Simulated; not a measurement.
# F2YbCo2, r2SCAN +U: a self-consistent calculation at fixed positions

Program: an electronic-structure code (development build), plane waves with its own PAW datasets. The cell is a known structure type with other elements put in, then strained and with its atoms displaced. It was generated, and needn't be a real material.

## Input

Lengths are in Å, energies in eV and positions fractional. Keys for the starting density, mixing and convergence are left out.

```yaml
crystal:
  lattice:
    - [-0.008833, 3.71824, 0.041385]
    - [3.726146, -0.008833, -0.010958]
    - [1.872232, 1.80343, -4.633786]
  atoms:
    - { symbol: F, position: [0.362827, 0.414953, 0.265692] }
    - { symbol: F, position: [0.625065, 0.668094, 0.7556] }
    - { symbol: Yb, position: [0.988063, 0.024797, 0.004664] }
    - { symbol: Co, position: [0.73442, 0.240461, 0.48292] }
    - { symbol: Co, position: [0.26972, 0.787502, 0.495654] }
kpoints:
  mp_grid: { grid: [5, 5, 4], shift: [0.0, 0.0, 0.5] }
magnetization:
  spin_polarized: true
scf:
  occupations: { method: fermi_dirac }
hamiltonian:
  pseudopotentials: { kind: paw }
  xc: r2scan
  hubbard:
    projectors: all-electron-ortho-atomic
    sites:
      - { species: Co, l: d, u_eff: 1.96 }
      - { species: Yb, l: f, u_eff: 2.62 }
basis:
  ecutwfc: 500
```

## Result

- Free energy: -25684.6828 eV per cell, -5136.9366 eV per atom (its zero depends on the PAW datasets)
- Energy extrapolated to zero smearing: -25684.6710 eV per cell
- Valence electrons: 72
- k-points at the start of the run: 50
- Spin: collinear
- Total spin moment of the cell: about 3.9 μB

Electrons near each atom are the smooth valence density's integral over a sphere (radii in Å: F 0.96, Yb 1.40, Co 1.39). The spheres may overlap, only waves up to 11 Å⁻¹ are summed, and the values aren't ionic charges. The spin moments are the program's own, from other spheres that don't overlap.

| Atom | Electrons | Spin moment, μB |
|---|---|---|
| F 1 | 6.77 | 0.03 |
| F 2 | 6.75 | 0.03 |
| Yb 3 | 22.18 | -0.02 |
| Co 4 | 16.69 | 1.79 |
| Co 5 | 16.60 | 1.87 |

Long-wave Fourier components of the smooth valence density, as its integral over the cell times exp(-iG·r), in electrons:

| h k l | d, Å | Re | Im |
|---|---|---|---|
| 0 0 1 | 4.648 | -9.99 | -2.56 |
| 1 0 0 | 3.478 | 7.00 | 1.14 |
| 0 1 1 | 3.466 | 4.91 | -0.62 |
| 0 1 0 | 3.452 | 13.8 | -1.02 |
| 1 0 1 | 3.426 | 13.6 | 1.22 |
| 1 -1 0 | 2.638 | 1.17 | 4.72 |
| 1 1 1 | 2.626 | 2.53 | -3.74 |
| 1 0 -1 | 2.407 | 22.7 | 2.08 |
| 0 1 2 | 2.389 | 25.1 | -5.41 |
| 0 1 -1 | 2.376 | 18.2 | -2.70 |
| 1 0 2 | 2.355 | 16.4 | -0.93 |
| 0 0 2 | 2.324 | 26.0 | 3.34 |
| 1 -1 -1 | 2.314 | 34.4 | 3.53 |
| 1 1 0 | 2.297 | 34.0 | -3.19 |

This state isn't known to be the ground state.
